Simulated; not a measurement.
# Pd, PBE: a self-consistent calculation at fixed positions

Program: an electronic-structure code (development build), plane waves with its own PAW datasets. The system is an isolated atom, molecule or cluster in a periodic box.

## Input

Lengths are in Å, energies in eV and positions fractional. Keys for the starting density, mixing and convergence are left out.

```yaml
crystal:
  lattice:
    - [6.100852, 0.0, 0.0]
    - [0.0, 9.600733, 0.0]
    - [0.0, 0.0, 5.987792]
  atoms:
    - { symbol: Pd, position: [0.418576, 0.831639, 0.968677] }
kpoints:
  mp_grid: { grid: [1, 1, 1], shift: [0.0, 0.0, 0.0] }
magnetization:
  spin_polarized: false
scf:
  occupations: { method: fermi_dirac }
  lower_state_search: "off"
hamiltonian:
  pseudopotentials: { kind: paw }
  xc: pbe
basis:
  ecutwfc: 420
```

## Result

- Free energy: -6969.2163 eV per cell, -6969.2163 eV per atom (its zero depends on the PAW datasets)
- Energy extrapolated to zero smearing: -6969.1527 eV per cell
- Valence electrons: 18
- k-points at the start of the run: 1
- Spin: not polarised

Electrons near each atom are the smooth valence density's integral over a sphere (radii in Å: Pd 1.40). The spheres may overlap, only waves up to 11 Å⁻¹ are summed, and the values aren't ionic charges.

| Atom | Electrons |
|---|---|
| Pd 1 | 16.95 |

Long-wave Fourier components of the smooth valence density, as its integral over the cell times exp(-iG·r), in electrons:

| h k l | d, Å | Re | Im |
|---|---|---|---|
| 0 1 0 | 9.601 | 8.44 | 15.0 |
| 1 0 0 | 6.101 | -14.0 | -7.86 |
| 0 0 1 | 5.988 | 15.7 | 3.13 |
| 1 1 0 | 5.149 | -0.02 | -15.4 |
| 1 -1 0 | 5.149 | -13.2 | 8.00 |
| 0 1 1 | 5.081 | 4.77 | 14.6 |
| 0 1 -1 | 5.081 | 9.99 | 11.6 |
| 0 2 0 | 4.800 | -7.83 | 12.9 |
| 1 0 1 | 4.273 | -10.9 | -9.38 |
| 1 0 -1 | 4.273 | -13.7 | -4.46 |
| 1 1 1 | 3.904 | 2.69 | -13.6 |
| 1 1 -1 | 3.904 | -2.73 | -13.6 |
| 1 -1 1 | 3.904 | -13.0 | 4.74 |
| 1 -1 -1 | 3.904 | -10.2 | 9.37 |

This state isn't known to be the ground state.
